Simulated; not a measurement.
# SBi2, HSE06: a self-consistent calculation at fixed positions

Program: an electronic-structure code (development build), plane waves with its own PAW datasets. The system is an isolated atom, molecule or cluster in a periodic box.

## Input

Lengths are in Å, energies in eV and positions fractional. Keys for the starting density, mixing and convergence are left out.

```yaml
crystal:
  lattice:
    - [11.836769, 0.0, 0.0]
    - [0.0, 9.39628, 0.0]
    - [0.0, 0.0, 10.154354]
  atoms:
    - { symbol: S, position: [0.439283364, 0.581572066, 0.387190153] }
    - { symbol: Bi, position: [0.33215704, 0.418427934, 0.612809847] }
    - { symbol: Bi, position: [0.66784296, 0.533761603, 0.521410558] }
kpoints:
  mp_grid: { grid: [1, 1, 1], shift: [0, 0, 0] }
magnetization:
  spin_polarized: false
scf:
  occupations: { method: fermi_dirac, width: 0.0135 }
hamiltonian:
  pseudopotentials: { kind: paw }
  xc: hse06
basis:
  ecutwfc: 420
```

## Result

- Free energy: -25697.0514 eV per cell, -8565.6838 eV per atom (its zero depends on the PAW datasets)
- Valence electrons: 36
- k-points at the start of the run: 1
- Spin: not polarised

Electrons near each atom are the smooth valence density's integral over a sphere (radii in Å: S 1.32, Bi 1.40). The spheres may overlap, only waves up to 11 Å⁻¹ are summed, and the values aren't ionic charges.

| Atom | Electrons |
|---|---|
| S 1 | 4.88 |
| Bi 2 | 12.56 |
| Bi 3 | 12.56 |

Long-wave Fourier components of the smooth valence density, as its integral over the cell times exp(-iG·r), in electrons:

| h k l | d, Å | Re | Im |
|---|---|---|---|
| 1 0 0 | 11.837 | -19.6 | -2.17 |
| 0 0 1 | 10.154 | -28.7 | 7.11 |
| 0 1 0 | 9.396 | -30.3 | -1.04 |
| 1 0 1 | 7.707 | 20.0 | -3.00 |
| 1 0 -1 | 7.707 | 10.8 | 0.83 |
| 1 1 0 | 7.359 | 9.47 | -0.05 |
| 1 -1 0 | 7.359 | 23.3 | 1.15 |
| 0 1 1 | 6.897 | 29.7 | -5.83 |
| 0 1 -1 | 6.897 | 19.1 | 6.16 |
| 1 1 1 | 5.959 | -14.3 | 0.19 |
| 1 1 -1 | 5.959 | -0.64 | 5.29 |
| 1 -1 1 | 5.959 | -18.9 | 7.22 |
| 1 -1 -1 | 5.959 | -18.1 | -4.61 |
| 2 0 0 | 5.918 | -8.87 | 3.32 |

This state isn't known to be the ground state.
